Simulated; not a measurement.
# La4Fe4O11, r2SCAN: a self-consistent calculation at fixed positions

Program: an electronic-structure code (development build), plane waves with its own PAW datasets. The cell is a crystal's, with a point defect. It was generated, and needn't be a real material.

## Input

Lengths are in Å, energies in eV and positions fractional. Keys for the starting density, mixing and convergence are left out.

```yaml
crystal:
  lattice:
    - [2.761972, 1.725077, 4.628331]
    - [-5.604606, -3.269301, 4.613674]
    - [2.77217, -4.96547, -0.081022]
  atoms:
    - { symbol: La, position: [0.500387, 0.249545, 0.980309] }
    - { symbol: La, position: [0.987632, 0.745824, 0.493524] }
    - { symbol: La, position: [0.488281, 0.763228, 0.006847] }
    - { symbol: La, position: [0.023335, 0.243116, 0.488349] }
    - { symbol: Fe, position: [0.004067, 0.987665, 0.017572] }
    - { symbol: Fe, position: [0.503273, 0.491281, 0.489733] }
    - { symbol: Fe, position: [0.99831, 0.510735, 0.985697] }
    - { symbol: Fe, position: [0.489898, 0.987333, 0.518446] }
    - { symbol: O, position: [0.777373, 0.461629, 0.256519] }
    - { symbol: O, position: [0.27549, 0.965703, 0.791563] }
    - { symbol: O, position: [0.50085, 0.757794, 0.415004] }
    - { symbol: O, position: [0.95542, 0.259277, 0.952803] }
    - { symbol: O, position: [0.217461, 0.030697, 0.284052] }
    - { symbol: O, position: [0.70352, 0.520677, 0.787834] }
    - { symbol: O, position: [0.765016, 0.045845, 0.22556] }
    - { symbol: O, position: [0.209687, 0.521456, 0.73922] }
    - { symbol: O, position: [0.006006, 0.757226, 0.053609] }
    - { symbol: O, position: [0.520634, 0.264811, 0.569613] }
    - { symbol: O, position: [0.782389, 0.956673, 0.711944] }
kpoints:
  mp_grid: { grid: [3, 3, 3], shift: [0.5, 0.0, 0.5] }
magnetization:
  spin_polarized: false
scf:
  occupations: { method: fermi_dirac }
  lower_state_search: "off"
hamiltonian:
  pseudopotentials: { kind: paw }
  xc: r2scan
total_charge: 2
basis:
  ecutwfc: 500
```

## Result

- Free energy: -49292.2696 eV per cell, -2594.3300 eV per atom (its zero depends on the PAW datasets)
- Energy extrapolated to zero smearing: -49291.8686 eV per cell
- Valence electrons: 172
- k-points at the start of the run: 14
- Spin: not polarised

Electrons near each atom are the smooth valence density's integral over a sphere (radii in Å: La 1.40, Fe 1.40, O 0.95). The spheres may overlap, only waves up to 11 Å⁻¹ are summed, and the values aren't ionic charges.

| Atom | Electrons |
|---|---|
| La 1 | 8.01 |
| La 2 | 7.99 |
| La 3 | 8.09 |
| La 4 | 8.02 |
| Fe 5 | 16.26 |
| Fe 6 | 15.70 |
| Fe 7 | 15.98 |
| Fe 8 | 15.82 |
| O 9 | 5.59 |
| O 10 | 5.66 |
| O 11 | 5.66 |
| O 12 | 5.57 |
| O 13 | 5.67 |
| O 14 | 5.59 |
| O 15 | 5.62 |
| O 16 | 5.63 |
| O 17 | 5.68 |
| O 18 | 5.66 |
| O 19 | 5.62 |

Long-wave Fourier components of the smooth valence density, as its integral over the cell times exp(-iG·r), in electrons:

| h k l | d, Å | Re | Im |
|---|---|---|---|
| 0 1 0 | 7.961 | 6.02 | 2.70 |
| 0 0 1 | 5.683 | 1.17 | 4.86 |
| 1 0 0 | 5.654 | 2.42 | 5.87 |
| 0 1 1 | 4.641 | 1.19 | -4.48 |
| 1 1 0 | 4.622 | 3.87 | -5.94 |
| 0 1 -1 | 4.609 | -1.62 | 8.22 |
| 1 -1 0 | 4.598 | -2.24 | -8.48 |
| 1 0 -1 | 4.091 | 40.6 | 5.81 |
| 0 2 0 | 3.981 | 39.7 | 6.12 |
| 1 0 1 | 3.931 | 50.2 | -2.62 |
| 1 -1 -1 | 3.640 | -2.59 | 0.44 |
| 1 1 -1 | 3.637 | 9.98 | 6.48 |
| 1 1 1 | 3.537 | -5.72 | -5.44 |
| 1 -1 1 | 3.512 | -6.02 | -6.55 |

This state isn't known to be the ground state.
